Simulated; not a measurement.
# GaMn3N, a composed functional: a self-consistent calculation at fixed positions

Program: an electronic-structure code (development build), plane waves with its own PAW datasets. The cell matches entry 1009074 of the Crystallography Open Database, at 1.031 times its volume per atom.

## Input

Lengths are in Å, energies in eV and positions fractional. Keys for the starting density, mixing and convergence are left out.

```yaml
crystal:
  lattice:
    - [3.93797491, 0.0, 0.0]
    - [0.0, 3.93797491, 0.0]
    - [0.0, 0.0, 3.93797491]
  atoms:
    - { symbol: Ga, position: [0.0, 0.0, 0.0] }
    - { symbol: Mn, position: [0.0, 0.5, 0.5], spin: 4.5 }
    - { symbol: Mn, position: [0.5, 0.0, 0.5], spin: 4.5 }
    - { symbol: Mn, position: [0.5, 0.5, 0.0], spin: 4.5 }
    - { symbol: "N", position: [0.5, 0.5, 0.5] }
kpoints:
  mp_grid: { grid: [5, 5, 5], shift: [0, 0, 0] }
magnetization:
  spin_polarized: true
scf:
  occupations: { method: fermi_dirac }
hamiltonian:
  pseudopotentials: { kind: paw }
  xc:
    exchange: pbe
    correlation: pbe
    exx: { coeff: 0.231, omega: 0.301 }
basis:
  ecutwfc: 420
```

## Result

- Free energy: -15862.6053 eV per cell, -3172.5211 eV per atom (its zero depends on the PAW datasets)
- Energy extrapolated to zero smearing: -15862.5707 eV per cell
- Valence electrons: 63
- k-points at the start of the run: 10
- Spin: collinear
- Total spin moment of the cell: about 3.7 μB

Electrons near each atom are the smooth valence density's integral over a sphere (radii in Å: Ga 1.40, Mn 1.40, N 1.02). The spheres may overlap, only waves up to 11 Å⁻¹ are summed, and the values aren't ionic charges. The spin moments are the program's own, from other spheres that don't overlap.

| Atom | Electrons | Spin moment, μB |
|---|---|---|
| Ga 1 | 12.21 | -0.08 |
| Mn 2 | 14.79 | -3.32 |
| Mn 3 | 14.78 | 3.34 |
| Mn 4 | 14.78 | 3.34 |
| N 5 | 5.23 | -0.03 |

Long-wave Fourier components of the smooth valence density, as its integral over the cell times exp(-iG·r), in electrons:

| h k l | d, Å | Re | Im |
|---|---|---|---|
| 0 0 1 | 3.938 | -5.51 | 0.00 |
| 0 1 0 | 3.938 | -5.51 | 0.00 |
| 1 0 0 | 3.938 | -5.46 | 0.00 |
| 0 1 1 | 2.785 | 2.00 | 0.00 |
| 0 1 -1 | 2.785 | 2.00 | 0.00 |
| 1 0 1 | 2.785 | 2.02 | 0.00 |
| 1 0 -1 | 2.785 | 2.02 | 0.00 |
| 1 1 0 | 2.785 | 2.02 | 0.00 |
| 1 -1 0 | 2.785 | 2.02 | 0.00 |
| 1 1 1 | 2.274 | 30.4 | 0.00 |
| 1 1 -1 | 2.274 | 30.4 | 0.00 |
| 1 -1 1 | 2.274 | 30.4 | 0.00 |
| 1 -1 -1 | 2.274 | 30.4 | 0.00 |
| 0 0 2 | 1.969 | 31.1 | 0.00 |

This state isn't known to be the ground state.
